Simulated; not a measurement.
# YV2O8K3, r2SCAN: a self-consistent calculation at fixed positions

Program: an electronic-structure code (development build), plane waves with its own PAW datasets. The cell is disordered. It was generated, and needn't be a real material.

## Input

Lengths are in Å, energies in eV and positions fractional. Keys for the starting density, mixing and convergence are left out.

```yaml
crystal:
  lattice:
    - [5.507155, -0.305496, 0.216458]
    - [0.739994, 6.707435, -0.826658]
    - [0.628698, 0.63663, 6.774686]
  atoms:
    - { symbol: "Y", position: [0.964027, 0.635736, 0.050714] }
    - { symbol: V, position: [0.439225, 0.379877, 0.873837] }
    - { symbol: V, position: [0.97088, 0.211381, 0.885043] }
    - { symbol: O, position: [0.757353, 0.451051, 0.631491] }
    - { symbol: O, position: [0.874688, 0.894563, 0.33444] }
    - { symbol: O, position: [0.589653, 0.822205, 0.250023] }
    - { symbol: O, position: [0.707359, 0.163159, 0.655093] }
    - { symbol: O, position: [0.793009, 0.910632, 0.592305] }
    - { symbol: O, position: [0.496643, 0.60574, 0.123169] }
    - { symbol: O, position: [0.808687, 0.990239, 0.107809] }
    - { symbol: O, position: [0.330147, 0.064143, 0.568422] }
    - { symbol: K, position: [0.452991, 0.910866, 0.898389] }
    - { symbol: K, position: [0.175495, 0.657146, 0.537847] }
    - { symbol: K, position: [0.591995, 0.288352, 0.316363] }
kpoints:
  mp_grid: { grid: [4, 3, 3], shift: [0.5, 0.0, 0.5] }
magnetization:
  spin_polarized: false
scf:
  occupations: { method: fermi_dirac }
  lower_state_search: "off"
hamiltonian:
  pseudopotentials: { kind: paw }
  xc: r2scan
basis:
  ecutwfc: 500
```

## Result

- Free energy: -18847.9639 eV per cell, -1346.2831 eV per atom (its zero depends on the PAW datasets)
- Energy extrapolated to zero smearing: -18847.7814 eV per cell
- Valence electrons: 112
- k-points at the start of the run: 18
- Spin: not polarised

Electrons near each atom are the smooth valence density's integral over a sphere (radii in Å: Y 1.40, V 1.40, O 0.95, K 1.40). The spheres may overlap, only waves up to 11 Å⁻¹ are summed, and the values aren't ionic charges.

| Atom | Electrons |
|---|---|
| Y 1 | 8.65 |
| V 2 | 11.65 |
| V 3 | 11.61 |
| O 4 | 5.40 |
| O 5 | 5.37 |
| O 6 | 5.36 |
| O 7 | 5.37 |
| O 8 | 5.36 |
| O 9 | 5.50 |
| O 10 | 5.51 |
| O 11 | 5.33 |
| K 12 | 7.94 |
| K 13 | 7.85 |
| K 14 | 7.91 |

Long-wave Fourier components of the smooth valence density, as its integral over the cell times exp(-iG·r), in electrons:

| h k l | d, Å | Re | Im |
|---|---|---|---|
| 0 1 0 | 6.788 | 4.69 | -2.90 |
| 0 0 1 | 6.777 | 9.40 | 8.85 |
| 1 0 0 | 5.469 | -8.01 | 18.2 |
| 0 1 -1 | 4.857 | -25.5 | -1.56 |
| 0 1 1 | 4.737 | 11.6 | -4.66 |
| 1 0 1 | 4.547 | 7.65 | 0.79 |
| 1 1 0 | 4.371 | 7.46 | 13.6 |
| 1 -1 0 | 4.154 | 0.40 | 5.20 |
| 1 0 -1 | 4.015 | -8.09 | -3.79 |
| 1 1 1 | 3.825 | 6.33 | -5.53 |
| 1 -1 1 | 3.732 | 9.90 | 4.64 |
| 1 1 -1 | 3.539 | -8.69 | -9.72 |
| 0 2 0 | 3.394 | -1.53 | 5.08 |
| 0 0 2 | 3.389 | 6.05 | -1.23 |

This state isn't known to be the ground state.
